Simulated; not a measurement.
# LaCo2B2, PBE: a self-consistent calculation at fixed positions

Program: an electronic-structure code (development build), plane waves with its own PAW datasets. The cell is strained, with displaced atoms. It was generated, and needn't be a real material.

## Input

Lengths are in Å, energies in eV and positions fractional. Keys for the starting density, mixing and convergence are left out.

```yaml
crystal:
  lattice:
    - [-0.100245, 3.588885, 0.064969]
    - [3.631447, -0.100245, 0.026968]
    - [1.727507, 1.652547, -5.155035]
  atoms:
    - { symbol: La, position: [0.055981, 0.062599, 0.986516] }
    - { symbol: Co, position: [0.799531, 0.205213, 0.511042] }
    - { symbol: Co, position: [0.246788, 0.777215, 0.519002] }
    - { symbol: B, position: [0.391801, 0.329735, 0.236829] }
    - { symbol: B, position: [0.651743, 0.679056, 0.737427] }
kpoints:
  mp_grid: { grid: [5, 5, 4], shift: [0.0, 0.0, 0.0] }
magnetization:
  spin_polarized: false
scf:
  occupations: { method: cold, width: 0.0841 }
  lower_state_search: "off"
hamiltonian:
  pseudopotentials: { kind: paw }
  xc: pbe
basis:
  ecutwfc: 420
```

## Result

- Free energy: -16814.0938 eV per cell, -3362.8188 eV per atom (its zero depends on the PAW datasets)
- Energy extrapolated to zero smearing: -16814.0938 eV per cell
- Valence electrons: 51
- k-points at the start of the run: 51
- Spin: not polarised

Electrons near each atom are the smooth valence density's integral over a sphere (radii in Å: La 1.40, Co 1.39, B 1.15). The spheres may overlap, only waves up to 11 Å⁻¹ are summed, and the values aren't ionic charges.

| Atom | Electrons |
|---|---|
| La 1 | 8.39 |
| Co 2 | 17.07 |
| Co 3 | 17.05 |
| B 4 | 2.64 |
| B 5 | 2.86 |

Long-wave Fourier components of the smooth valence density, as its integral over the cell times exp(-iG·r), in electrons:

| h k l | d, Å | Re | Im |
|---|---|---|---|
| 0 0 1 | 5.198 | -22.8 | 3.53 |
| 0 1 0 | 3.442 | 9.17 | -1.56 |
| 1 0 0 | 3.426 | 6.81 | -2.06 |
| 0 1 1 | 3.407 | -4.94 | -1.43 |
| 1 0 1 | 3.350 | -1.35 | -0.28 |
| 1 -1 0 | 2.623 | -16.0 | 4.23 |
| 0 0 2 | 2.599 | 23.5 | -4.25 |
| 1 0 -1 | 2.538 | -0.34 | -1.30 |
| 0 1 -1 | 2.526 | -0.29 | -2.19 |
| 0 1 2 | 2.485 | 9.60 | -1.35 |
| 1 1 1 | 2.481 | -18.1 | 2.34 |
| 1 0 2 | 2.447 | 6.21 | -1.28 |
| 1 -1 -1 | 2.356 | 22.6 | -2.33 |
| 1 -1 1 | 2.328 | 21.0 | -5.55 |

This state isn't known to be the ground state.
